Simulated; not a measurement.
# Hg2Cl8PdRb2, PBE: a self-consistent calculation at fixed positions

Program: an electronic-structure code (development build), plane waves with its own PAW datasets. The cell is a crystal's, with a point defect. It was generated, and needn't be a real material.

## Input

Lengths are in Å, energies in eV and positions fractional. Keys for the starting density, mixing and convergence are left out.

```yaml
crystal:
  lattice:
    - [5.48113, 3.273229, -0.015472]
    - [5.470661, -3.255653, 0.013137]
    - [3.213344, 0.043935, -9.179828]
  atoms:
    - { symbol: Hg, position: [0.178149, 0.099951, 0.586074] }
    - { symbol: Cl, position: [0.865242, 0.864682, 0.415047] }
    - { symbol: Cl, position: [0.899219, 0.935061, 0.691284] }
    - { symbol: Cl, position: [0.097528, 0.075214, 0.298716] }
    - { symbol: Hg, position: [0.845793, 0.402855, 0.892048] }
    - { symbol: Cl, position: [0.653511, 0.065797, 0.160934] }
    - { symbol: Cl, position: [0.123216, 0.666336, 0.113657] }
    - { symbol: Cl, position: [0.387786, 0.856501, 0.880805] }
    - { symbol: Pd, position: [0.026069, 0.997557, 0.987097] }
    - { symbol: Rb, position: [0.36284, 0.365471, 0.801304] }
    - { symbol: Rb, position: [0.644082, 0.596341, 0.177301] }
    - { symbol: Cl, position: [0.36037, 0.302657, 0.501816] }
    - { symbol: Cl, position: [0.667108, 0.631076, 0.491727] }
kpoints:
  mp_grid: { grid: [3, 3, 2], shift: [0.5, 0.0, 0.5] }
magnetization:
  spin_polarized: false
scf:
  occupations: { method: methfessel_paxton, width: 0.0563 }
  lower_state_search: "off"
hamiltonian:
  pseudopotentials: { kind: paw }
  xc: pbe
basis:
  ecutwfc: 420
```

## Result

- Free energy: -49775.9501 eV per cell, -3828.9192 eV per atom (its zero depends on the PAW datasets)
- Energy extrapolated to zero smearing: -49775.9501 eV per cell
- Valence electrons: 132
- k-points at the start of the run: 9
- Spin: not polarised

Electrons near each atom are the smooth valence density's integral over a sphere (radii in Å: Hg 1.40, Cl 1.28, Pd 1.40, Rb 1.40). The spheres may overlap, only waves up to 11 Å⁻¹ are summed, and the values aren't ionic charges.

| Atom | Electrons |
|---|---|
| Hg 1 | 18.96 |
| Cl 2 | 6.17 |
| Cl 3 | 6.24 |
| Cl 4 | 6.15 |
| Hg 5 | 18.73 |
| Cl 6 | 6.22 |
| Cl 7 | 6.51 |
| Cl 8 | 6.44 |
| Pd 9 | 18.08 |
| Rb 10 | 7.49 |
| Rb 11 | 7.50 |
| Cl 12 | 6.63 |
| Cl 13 | 6.18 |

Long-wave Fourier components of the smooth valence density, as its integral over the cell times exp(-iG·r), in electrons:

| h k l | d, Å | Re | Im |
|---|---|---|---|
| 0 0 1 | 9.179 | 11.9 | 14.1 |
| 1 0 0 | 5.520 | 26.9 | -1.66 |
| 0 1 0 | 5.519 | 19.6 | -11.0 |
| 1 1 1 | 5.317 | 34.1 | -4.28 |
| 1 0 1 | 5.169 | 20.2 | 20.2 |
| 1 1 0 | 5.168 | 12.5 | -25.3 |
| 0 1 1 | 5.129 | 6.77 | 2.97 |
| 0 0 2 | 4.589 | 20.3 | 2.42 |
| 0 1 -1 | 4.412 | -22.1 | 5.37 |
| 1 0 -1 | 4.388 | 3.00 | 8.01 |
| 1 1 2 | 4.187 | 15.4 | -10.1 |
| 1 1 -1 | 3.976 | 7.88 | -2.55 |
| 1 0 2 | 3.899 | 0.40 | -2.17 |
| 0 1 2 | 3.865 | 13.5 | -17.3 |

This state isn't known to be the ground state.
